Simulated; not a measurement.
# K2ScF6Na, PBE: a self-consistent calculation at fixed positions

Program: an electronic-structure code (development build), plane waves with its own PAW datasets. The cell is strained, with displaced atoms. It was generated, and needn't be a real material.

## Input

Lengths are in Å, energies in eV and positions fractional. Keys for the starting density, mixing and convergence are left out.

```yaml
crystal:
  lattice:
    - [0.114877, 4.249096, 4.336566]
    - [4.306335, 0.053142, 4.398301]
    - [4.383026, 4.387522, -0.023549]
  atoms:
    - { symbol: K, position: [0.229373, 0.277997, 0.24688] }
    - { symbol: K, position: [0.694881, 0.749283, 0.753968] }
    - { symbol: Sc, position: [0.969116, 0.01018, 0.990074] }
    - { symbol: F, position: [0.756911, 0.222855, 0.231427] }
    - { symbol: F, position: [0.20819, 0.787718, 0.229125] }
    - { symbol: F, position: [0.269598, 0.781838, 0.750569] }
    - { symbol: F, position: [0.768299, 0.210191, 0.791052] }
    - { symbol: F, position: [0.283051, 0.215587, 0.747714] }
    - { symbol: F, position: [0.81778, 0.701572, 0.290462] }
    - { symbol: Na, position: [0.480601, 0.472744, 0.509644] }
kpoints:
  mp_grid: { grid: [4, 4, 4], shift: [0.0, 0.5, 0.0] }
magnetization:
  spin_polarized: false
scf:
  occupations: { method: fermi_dirac }
  lower_state_search: "off"
hamiltonian:
  pseudopotentials: { kind: paw }
  xc: pbe
basis:
  ecutwfc: 420
```

## Result

- Free energy: -11562.8183 eV per cell, -1156.2818 eV per atom (its zero depends on the PAW datasets)
- Energy extrapolated to zero smearing: -11562.8183 eV per cell
- Valence electrons: 80
- k-points at the start of the run: 32
- Spin: not polarised

Electrons near each atom are the smooth valence density's integral over a sphere (radii in Å: K 1.40, Sc 1.40, F 0.96, Na 1.40). The spheres may overlap, only waves up to 11 Å⁻¹ are summed, and the values aren't ionic charges.

| Atom | Electrons |
|---|---|
| K 1 | 7.82 |
| K 2 | 7.84 |
| Sc 3 | 10.72 |
| F 4 | 6.73 |
| F 5 | 6.72 |
| F 6 | 6.72 |
| F 7 | 6.82 |
| F 8 | 6.71 |
| F 9 | 6.71 |
| Na 10 | 8.50 |

Long-wave Fourier components of the smooth valence density, as its integral over the cell times exp(-iG·r), in electrons:

| h k l | d, Å | Re | Im |
|---|---|---|---|
| 0 0 1 | 5.079 | 2.54 | 1.01 |
| 1 1 1 | 5.043 | 11.3 | -0.55 |
| 0 1 0 | 4.957 | 4.52 | -1.79 |
| 1 0 0 | 4.864 | 2.33 | -0.07 |
| 1 1 0 | 4.378 | 14.7 | 1.76 |
| 1 0 1 | 4.288 | 14.7 | -6.33 |
| 0 1 1 | 4.284 | 15.4 | 2.49 |
| 1 1 2 | 3.101 | 12.0 | 1.49 |
| 0 1 -1 | 3.095 | 13.9 | -5.77 |
| 1 2 1 | 3.077 | 12.6 | 4.01 |
| 1 0 -1 | 3.048 | 11.8 | 9.78 |
| 2 1 1 | 3.033 | 11.9 | 11.2 |
| 1 -1 0 | 2.965 | 10.4 | -1.48 |
| 1 1 -1 | 2.649 | -0.60 | -1.43 |

This state isn't known to be the ground state.
